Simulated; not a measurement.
# LaS, a composed functional: a self-consistent calculation at fixed positions

Program: an electronic-structure code (development build), plane waves with its own PAW datasets. The cell is a known structure type with other elements put in, at an estimated volume. It was generated, and needn't be a real material.

## Input

Lengths are in Å, energies in eV and positions fractional. Keys for the starting density, mixing and convergence are left out.

```yaml
crystal:
  lattice:
    - [0.0, 2.889522, 2.889522]
    - [2.889522, 0.0, 2.889522]
    - [2.889522, 2.889522, 0.0]
  atoms:
    - { symbol: La, position: [0.0, 0.0, 0.0] }
    - { symbol: S, position: [0.5, 0.5, 0.5] }
kpoints:
  mp_grid: { grid: [3, 3, 3], shift: [0, 0, 0] }
magnetization:
  spin_polarized: false
scf:
  occupations: { method: fermi_dirac, width: 0.1444 }
hamiltonian:
  pseudopotentials: { kind: paw }
  xc: { exchange: pbe, correlation: pbe, exx: { coeff: 0.376 } }
basis:
  ecutwfc: 420
```

## Result

The hybrid ran on the mesh above. Its free energy and density were then corrected to a 5×5×5 mesh, by adding the change that a PBE run showed between the two meshes.

- Free energy: -7162.9221 eV per cell, -3581.4611 eV per atom (its zero depends on the PAW datasets)
- Valence electrons: 17
- k-points at the start of the run: 4
- Spin: not polarised

Electrons near each atom are the smooth valence density's integral over a sphere (radii in Å: La 1.40, S 1.32). The spheres may overlap, only waves up to 11 Å⁻¹ are summed, and the values aren't ionic charges.

| Atom | Electrons |
|---|---|
| La 1 | 8.21 |
| S 2 | 5.52 |

Long-wave Fourier components of the smooth valence density, as its integral over the cell times exp(-iG·r), in electrons:

| h k l | d, Å | Re | Im |
|---|---|---|---|
| 0 0 1 | 3.337 | 1.53 | 0.00 |
| 0 1 0 | 3.337 | 1.53 | 0.00 |
| 1 0 0 | 3.337 | 1.53 | 0.00 |
| 1 1 1 | 3.337 | 1.53 | 0.00 |
| 0 1 1 | 2.889 | 6.19 | 0.00 |
| 1 0 1 | 2.889 | 6.19 | 0.00 |
| 1 1 0 | 2.889 | 6.19 | 0.00 |
| 0 1 -1 | 2.043 | 2.37 | 0.00 |
| 1 0 -1 | 2.043 | 2.37 | 0.00 |
| 1 1 2 | 2.043 | 2.37 | 0.00 |
| 1 -1 0 | 2.043 | 2.37 | 0.00 |
| 1 2 1 | 2.043 | 2.37 | 0.00 |
| 2 1 1 | 2.043 | 2.37 | 0.00 |
| 0 1 2 | 1.742 | 0.43 | 0.00 |

A later search on this cell and these settings reached a state 22 meV per atom lower, so the state above isn't the ground state.
